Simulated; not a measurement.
# Pd4Ca10, PBE +U: a self-consistent calculation at fixed positions

Program: an electronic-structure code (development build), plane waves with its own PAW datasets. The cell is a slab in vacuum. It was generated, and needn't be a real material.

## Input

Lengths are in Å, energies in eV and positions fractional. Keys for the starting density, mixing and convergence are left out.

```yaml
crystal:
  lattice:
    - [9.101055, 0.0, 0.0]
    - [2.4861, -6.459571, 0.0]
    - [0.0, 0.0, 23.504463]
  atoms:
    - { symbol: Pd, position: [0.252492, 0.145303, 0.139681], spin: 1.0 }
    - { symbol: Pd, position: [0.780887, 0.390936, 0.025381], spin: 1.0 }
    - { symbol: Pd, position: [0.833339, 0.739972, 0.192667], spin: 1.0 }
    - { symbol: Pd, position: [0.261722, 0.55606, 0.308947], spin: 1.0 }
    - { symbol: Ca, position: [0.010436, 0.552043, 0.083484] }
    - { symbol: Ca, position: [0.022862, 0.38217, 0.257952] }
    - { symbol: Ca, position: [0.447088, 0.353649, 0.060997] }
    - { symbol: Ca, position: [0.584405, 0.789472, 0.099642] }
    - { symbol: Ca, position: [0.635086, 0.5511, 0.265664] }
    - { symbol: Ca, position: [0.491655, 0.134811, 0.222723] }
    - { symbol: Ca, position: [0.195125, 0.016579, 0.028997] }
    - { symbol: Ca, position: [0.835821, 0.166182, 0.144252] }
    - { symbol: Ca, position: [0.880193, 0.902076, 0.301727] }
    - { symbol: Ca, position: [0.211884, 0.75643, 0.189568] }
kpoints:
  mp_grid: { grid: [2, 3, 1], shift: [0.0, 0.0, 0.0] }
magnetization:
  spin_polarized: true
scf:
  occupations: { method: fermi_dirac }
hamiltonian:
  pseudopotentials: { kind: paw }
  xc: pbe
  hubbard:
    sites: [{ species: Pd, l: d, u_eff: 0.77 }]
    projectors: all-electron-ortho-atomic
basis:
  ecutwfc: 420
```

## Result

- Free energy: -46060.2660 eV per cell, -3290.0190 eV per atom (its zero depends on the PAW datasets)
- Energy extrapolated to zero smearing: -46060.0984 eV per cell
- Valence electrons: 172
- k-points at the start of the run: 4
- Spin: collinear, with every site's spin moment under 0.01 μB

Electrons near each atom are the smooth valence density's integral over a sphere (radii in Å: Pd 1.40, Ca 1.40). The spheres may overlap, only waves up to 11 Å⁻¹ are summed, and the values aren't ionic charges.

| Atom | Electrons |
|---|---|
| Pd 1 | 17.18 |
| Pd 2 | 17.10 |
| Pd 3 | 17.22 |
| Pd 4 | 17.08 |
| Ca 5 | 8.37 |
| Ca 6 | 8.39 |
| Ca 7 | 8.31 |
| Ca 8 | 8.35 |
| Ca 9 | 8.33 |
| Ca 10 | 8.35 |
| Ca 11 | 8.33 |
| Ca 12 | 8.34 |
| Ca 13 | 8.35 |
| Ca 14 | 8.34 |

Long-wave Fourier components of the smooth valence density, as its integral over the cell times exp(-iG·r), in electrons:

| h k l | d, Å | Re | Im |
|---|---|---|---|
| 0 0 1 | 23.505 | 71.1 | -122 |
| 0 0 2 | 11.752 | -33.7 | -60.1 |
| 1 0 0 | 8.494 | 13.3 | 0.16 |
| 1 0 1 | 7.988 | -0.85 | -2.05 |
| 1 0 -1 | 7.988 | 7.49 | 18.6 |
| 0 0 3 | 7.835 | -0.66 | -0.57 |
| 1 0 2 | 6.884 | -0.93 | 4.31 |
| 1 0 -2 | 6.884 | -10.7 | 8.68 |
| 0 1 0 | 6.460 | -19.2 | -1.41 |
| 1 1 0 | 6.359 | -13.6 | -1.68 |
| 0 1 1 | 6.229 | 9.66 | -5.46 |
| 0 1 -1 | 6.229 | -9.88 | -28.0 |
| 1 1 1 | 6.138 | 4.44 | -10.1 |
| 1 1 -1 | 6.138 | -21.8 | -41.6 |

This state isn't known to be the ground state.
